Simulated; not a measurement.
# GeCoSe4Cu2, PBE: a self-consistent calculation at fixed positions

Program: an electronic-structure code (development build), plane waves with its own PAW datasets. The cell is a known structure type with other elements put in, then strained and with its atoms displaced. It was generated, and needn't be a real material.

## Input

Lengths are in Å, energies in eV and positions fractional. Keys for the starting density, mixing and convergence are left out.

```yaml
crystal:
  lattice:
    - [-0.049526, 5.626434, 0.04979]
    - [5.557952, -0.049526, -0.039495]
    - [2.7937, 2.738674, -5.652449]
  atoms:
    - { symbol: Ge, position: [0.499527, 0.466729, 0.985571] }
    - { symbol: Co, position: [0.970043, 0.004717, 0.956622], spin: 3, spin_axis: [1.0, 0.0, 0.0] }
    - { symbol: Se, position: [0.36633, 0.374193, 0.75673] }
    - { symbol: Se, position: [0.621666, 0.119425, 0.257283] }
    - { symbol: Se, position: [0.905786, 0.836392, 0.732127] }
    - { symbol: Se, position: [0.101705, 0.654568, 0.298524] }
    - { symbol: Cu, position: [0.759809, 0.246252, 0.485193], spin: 1, spin_axis: [-0.5, 0.86602, 0.0] }
    - { symbol: Cu, position: [0.21844, 0.769695, 0.489119], spin: 1, spin_axis: [-0.49999, -0.86603, 0.0] }
kpoints:
  mp_grid: { grid: [4, 4, 3], shift: [0.0, 0.5, 0.5] }
magnetization:
  noncollinear: true
  spin_orbit: false
scf:
  occupations: { method: fermi_dirac }
hamiltonian:
  pseudopotentials: { kind: paw }
  xc: pbe
basis:
  ecutwfc: 420
```

## Result

- Free energy: -44546.6763 eV per cell, -5568.3345 eV per atom (its zero depends on the PAW datasets)
- Energy extrapolated to zero smearing: -44546.6080 eV per cell
- Valence electrons: 133
- k-points at the start of the run: 24
- Spin: spinor wavefunctions
- Total spin moment of the cell: about (2.5, 0.0, 0.0) μB

Electrons near each atom are the smooth valence density's integral over a sphere (radii in Å: Ge 1.40, Co 1.39, Se 1.40, Cu 1.40). The spheres may overlap, only waves up to 11 Å⁻¹ are summed, and the values aren't ionic charges. The spin moments are the program's own, under a smooth weight round each atom that overlaps its neighbours', so an atom can show some of a neighbour's spin and they needn't add up to the total.

| Atom | Electrons | Spin moment (x, y, z), μB |
|---|---|---|
| Ge 1 | 13.00 | 0.01, 0.00, 0.00 |
| Co 2 | 16.34 | 1.93, -0.01, 0.00 |
| Se 3 | 15.18 | 0.04, 0.00, 0.00 |
| Se 4 | 15.14 | 0.04, 0.00, 0.00 |
| Se 5 | 15.46 | 0.07, 0.00, 0.00 |
| Se 6 | 15.38 | 0.06, 0.00, 0.00 |
| Cu 7 | 18.46 | 0.04, 0.00, 0.00 |
| Cu 8 | 19.46 | 0.05, 0.00, 0.00 |

Long-wave Fourier components of the smooth valence density, as its integral over the cell times exp(-iG·r), in electrons:

| h k l | d, Å | Re | Im |
|---|---|---|---|
| 0 0 1 | 5.657 | -13.6 | 2.95 |
| 1 0 0 | 5.072 | 10.7 | 1.81 |
| 0 1 1 | 5.015 | 0.54 | -9.83 |
| 1 0 1 | 5.002 | -2.58 | 7.17 |
| 0 1 0 | 4.961 | 5.59 | 0.94 |
| 1 -1 0 | 3.988 | -7.48 | -11.6 |
| 1 1 1 | 3.919 | -9.44 | -0.43 |
| 1 -1 -1 | 3.294 | 54.5 | -44.6 |
| 1 -1 1 | 3.226 | 54.1 | 55.7 |
| 1 1 0 | 3.225 | 51.1 | 50.1 |
| 1 1 2 | 3.218 | 44.0 | -25.2 |
| 1 0 -1 | 3.158 | -8.44 | -0.88 |
| 0 1 2 | 3.141 | 2.43 | -3.34 |
| 1 0 2 | 3.107 | 7.21 | 9.14 |

This state isn't known to be the ground state.
